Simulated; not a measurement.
# Se2Cd4Cl4O6, LDA: a self-consistent calculation at fixed positions

Program: an electronic-structure code (development build), plane waves with its own PAW datasets. The cell is a known structure type with other elements put in, at an estimated volume, with no exact symmetry. It was generated, and needn't be a real material.

## Input

Lengths are in Å, energies in eV and positions fractional. Keys for the starting density, mixing and convergence are left out.

```yaml
crystal:
  lattice:
    - [6.4448185, -0.2326987, 0.1139612]
    - [0.60389797, 6.21164277, 0.0036811]
    - [2.95661291, 2.41608083, 6.77901591]
  atoms:
    - { symbol: Se, position: [0.229394, 0.23753, 0.759602] }
    - { symbol: Se, position: [0.767754, 0.758649, 0.241746] }
    - { symbol: Cd, position: [0.721803, 0.564951, 0.728818] }
    - { symbol: Cd, position: [0.279738, 0.441328, 0.264704] }
    - { symbol: Cd, position: [0.273959, 0.817494, 0.537873] }
    - { symbol: Cd, position: [0.72721, 0.172898, 0.462566] }
    - { symbol: Cl, position: [0.140874, 0.07673, 0.244381] }
    - { symbol: Cl, position: [0.850461, 0.928491, 0.755882] }
    - { symbol: Cl, position: [0.691257, 0.302668, 0.08863] }
    - { symbol: Cl, position: [0.297751, 0.699369, 0.919322] }
    - { symbol: O, position: [0.514483, 0.341118, 0.695466] }
    - { symbol: O, position: [0.484961, 0.660977, 0.295816] }
    - { symbol: O, position: [0.330051, 0.168323, 0.535145] }
    - { symbol: O, position: [0.658756, 0.831706, 0.467381] }
    - { symbol: O, position: [0.096152, 0.507684, 0.651158] }
    - { symbol: O, position: [0.906187, 0.497844, 0.357281] }
kpoints:
  mp_grid: { grid: [3, 3, 3], shift: [0.0, 0.0, 0.5] }
magnetization:
  spin_polarized: false
scf:
  occupations: { method: fermi_dirac, width: 0.1068 }
  lower_state_search: "off"
hamiltonian:
  pseudopotentials: { kind: paw }
  xc: lda
basis:
  ecutwfc: 420
```

## Result

- Free energy: -50745.4699 eV per cell, -3171.5919 eV per atom (its zero depends on the PAW datasets)
- Energy extrapolated to zero smearing: -50745.4699 eV per cell
- Valence electrons: 176
- k-points at the start of the run: 14
- Spin: not polarised

Electrons near each atom are the smooth valence density's integral over a sphere (radii in Å: Se 1.40, Cd 1.40, Cl 1.28, O 0.95). The spheres may overlap, only waves up to 11 Å⁻¹ are summed, and the values aren't ionic charges.

| Atom | Electrons |
|---|---|
| Se 1 | 15.56 |
| Se 2 | 15.54 |
| Cd 3 | 18.71 |
| Cd 4 | 18.76 |
| Cd 5 | 18.83 |
| Cd 6 | 18.78 |
| Cl 7 | 6.20 |
| Cl 8 | 6.20 |
| Cl 9 | 6.19 |
| Cl 10 | 6.19 |
| O 11 | 5.64 |
| O 12 | 5.65 |
| O 13 | 5.65 |
| O 14 | 5.66 |
| O 15 | 5.61 |
| O 16 | 5.59 |

Long-wave Fourier components of the smooth valence density, as its integral over the cell times exp(-iG·r), in electrons:

| h k l | d, Å | Re | Im |
|---|---|---|---|
| 0 0 1 | 6.729 | -48.2 | -0.13 |
| 1 0 0 | 5.935 | -12.5 | -0.15 |
| 0 1 0 | 5.834 | -20.3 | 1.21 |
| 1 0 1 | 5.673 | 9.97 | -0.37 |
| 0 1 1 | 5.455 | -3.78 | -0.10 |
| 1 1 1 | 4.593 | 13.4 | -0.67 |
| 1 -1 0 | 4.346 | 14.2 | 1.43 |
| 1 1 0 | 3.997 | -5.54 | 0.45 |
| 0 1 -1 | 3.798 | -16.1 | -0.98 |
| 1 0 -1 | 3.783 | 2.23 | -1.42 |
| 1 -1 1 | 3.689 | 45.8 | -0.38 |
| 1 1 2 | 3.618 | 37.7 | -0.29 |
| 1 -1 -1 | 3.613 | -5.00 | -0.47 |
| 1 0 2 | 3.582 | -12.8 | 1.06 |

This state isn't known to be the ground state.
